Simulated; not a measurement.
# Fe3O8ClPb4, revPBE: a self-consistent calculation at fixed positions

Program: an electronic-structure code (development build), plane waves with its own PAW datasets. The cell is a slab in vacuum. It was generated, and needn't be a real material.

## Input

Lengths are in Å, energies in eV and positions fractional. Keys for the starting density, mixing and convergence are left out.

```yaml
crystal:
  lattice:
    - [5.660135, 0.0, 0.0]
    - [-0.902243, 15.435783, 0.0]
    - [0.0, 0.0, 18.4652402]
  atoms:
    - { symbol: Fe, position: [0.12885, 0.502484, 0.46205167] }
    - { symbol: O, position: [0.90263, 0.500389, 0.53481124] }
    - { symbol: O, position: [0.37766, 0.50996, 0.53818751] }
    - { symbol: Cl, position: [0.137879, 0.006731, 0.46295279] }
    - { symbol: Pb, position: [0.633335, 0.121349, 0.46637286] }
    - { symbol: Pb, position: [0.64793, 0.883667, 0.46460598] }
    - { symbol: Pb, position: [0.646003, 0.375374, 0.46698764] }
    - { symbol: Pb, position: [0.630371, 0.622793, 0.46032437] }
    - { symbol: Fe, position: [0.130801, 0.24736, 0.46875958] }
    - { symbol: Fe, position: [0.108948, 0.750611, 0.46718892] }
    - { symbol: O, position: [0.124015, 0.372442, 0.4663956] }
    - { symbol: O, position: [0.124743, 0.628863, 0.4706191] }
    - { symbol: O, position: [0.899369, 0.221619, 0.53704132] }
    - { symbol: O, position: [0.372304, 0.218379, 0.53967563] }
    - { symbol: O, position: [0.902887, 0.791916, 0.53874166] }
    - { symbol: O, position: [0.39903, 0.788512, 0.5380435] }
kpoints:
  mp_grid: { grid: [3, 2, 1], shift: [0.5, 0.5, 0.0] }
magnetization:
  spin_polarized: false
scf:
  occupations: { method: fermi_dirac, width: 0.0895 }
  lower_state_search: "off"
hamiltonian:
  pseudopotentials: { kind: paw }
  xc: revpbe
efield:
  axis: 3
  dipole_correction: true
  amplitude: -0.085
basis:
  ecutwfc: 420
```

## Result

- Free energy: -66734.7751 eV per cell, -4170.9234 eV per atom (its zero depends on the PAW datasets)
- Energy extrapolated to zero smearing: -66734.4086 eV per cell
- Valence electrons: 159
- k-points at the start of the run: 3
- Spin: not polarised

Electrons near each atom are the smooth valence density's integral over a sphere (radii in Å: Fe 1.40, O 0.95, Cl 1.28, Pb 1.40). The spheres may overlap, only waves up to 11 Å⁻¹ are summed, and the values aren't ionic charges.

| Atom | Electrons |
|---|---|
| Fe 1 | 15.94 |
| O 2 | 5.41 |
| O 3 | 5.36 |
| Cl 4 | 6.13 |
| Pb 5 | 11.76 |
| Pb 6 | 11.79 |
| Pb 7 | 11.70 |
| Pb 8 | 11.71 |
| Fe 9 | 15.81 |
| Fe 10 | 15.61 |
| O 11 | 5.51 |
| O 12 | 5.53 |
| O 13 | 5.44 |
| O 14 | 5.38 |
| O 15 | 5.40 |
| O 16 | 5.35 |

Long-wave Fourier components of the smooth valence density, as its integral over the cell times exp(-iG·r), in electrons:

| h k l | d, Å | Re | Im |
|---|---|---|---|
| 0 0 1 | 18.465 | -153 | -17.2 |
| 0 1 0 | 15.436 | -22.9 | -0.18 |
| 0 1 1 | 11.843 | 22.5 | 2.44 |
| 0 1 -1 | 11.843 | 21.8 | -1.86 |
| 0 0 2 | 9.233 | 136 | 31.9 |
| 0 1 2 | 7.923 | -20.6 | -4.71 |
| 0 1 -2 | 7.923 | -19.4 | 3.55 |
| 0 2 0 | 7.718 | -16.2 | -0.83 |
| 0 2 1 | 7.121 | 15.1 | -1.17 |
| 0 2 -1 | 7.121 | 16.5 | 2.66 |
| 0 0 3 | 6.155 | -111 | -42.4 |
| 0 2 2 | 5.921 | -13.6 | 2.91 |
| 0 2 -2 | 5.921 | -16.0 | -3.93 |
| 0 1 3 | 5.717 | 17.3 | 6.77 |

This state isn't known to be the ground state.
